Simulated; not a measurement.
# NdHg2, r2SCAN: a self-consistent calculation at fixed positions

Program: an electronic-structure code (development build), plane waves with its own PAW datasets. The cell is a crystal's, with a point defect. It was generated, and needn't be a real material.

## Input

Lengths are in Å, energies in eV and positions fractional. Keys for the starting density, mixing and convergence are left out.

```yaml
crystal:
  lattice:
    - [4.640352, -0.024322, 0.065508]
    - [-0.024322, 4.618937, -0.051922]
    - [0.065508, -0.051922, 4.349422]
  atoms:
    - { symbol: Nd, position: [0.995237, 0.003599, 0.011859] }
    - { symbol: Hg, position: [0.508561, 0.996623, 0.461166] }
    - { symbol: Hg, position: [0.533354, 0.496269, 0.979878] }
kpoints:
  mp_grid: { grid: [4, 4, 4], shift: [0.5, 0.5, 0.5] }
magnetization:
  spin_polarized: false
scf:
  occupations: { method: gaussian, width: 0.0179 }
  lower_state_search: standard
hamiltonian:
  pseudopotentials: { kind: paw }
  xc: r2scan
basis:
  ecutwfc: 500
```

## Result

- Free energy: -34998.1404 eV per cell, -11666.0468 eV per atom (its zero depends on the PAW datasets)
- Energy extrapolated to zero smearing: -34998.1379 eV per cell
- Valence electrons: 54
- k-points at the start of the run: 32
- Spin: not polarised

Electrons near each atom are the smooth valence density's integral over a sphere (radii in Å: Nd 1.40, Hg 1.40). The spheres may overlap, only waves up to 11 Å⁻¹ are summed, and the values aren't ionic charges.

| Atom | Electrons |
|---|---|
| Nd 1 | 11.51 |
| Hg 2 | 18.67 |
| Hg 3 | 18.62 |

Long-wave Fourier components of the smooth valence density, as its integral over the cell times exp(-iG·r), in electrons:

| h k l | d, Å | Re | Im |
|---|---|---|---|
| 1 0 0 | 4.639 | -22.4 | 4.58 |
| 0 1 0 | 4.618 | 9.70 | -0.26 |
| 0 0 1 | 4.347 | 9.57 | -2.53 |
| 1 -1 0 | 3.289 | 6.93 | -1.72 |
| 1 1 0 | 3.256 | 6.96 | -1.98 |
| 1 0 1 | 3.219 | 6.85 | 3.33 |
| 0 1 -1 | 3.202 | -18.9 | 4.67 |
| 0 1 1 | 3.130 | -18.4 | -6.04 |
| 1 0 -1 | 3.127 | 6.96 | 1.20 |
| 1 -1 1 | 2.671 | 27.8 | 0.54 |
| 1 1 1 | 2.611 | 27.1 | 1.25 |
| 1 1 -1 | 2.601 | 26.3 | -5.90 |
| 1 -1 -1 | 2.578 | 25.7 | -6.52 |
| 2 0 0 | 2.319 | 22.6 | -4.66 |

This state isn't known to be the ground state.
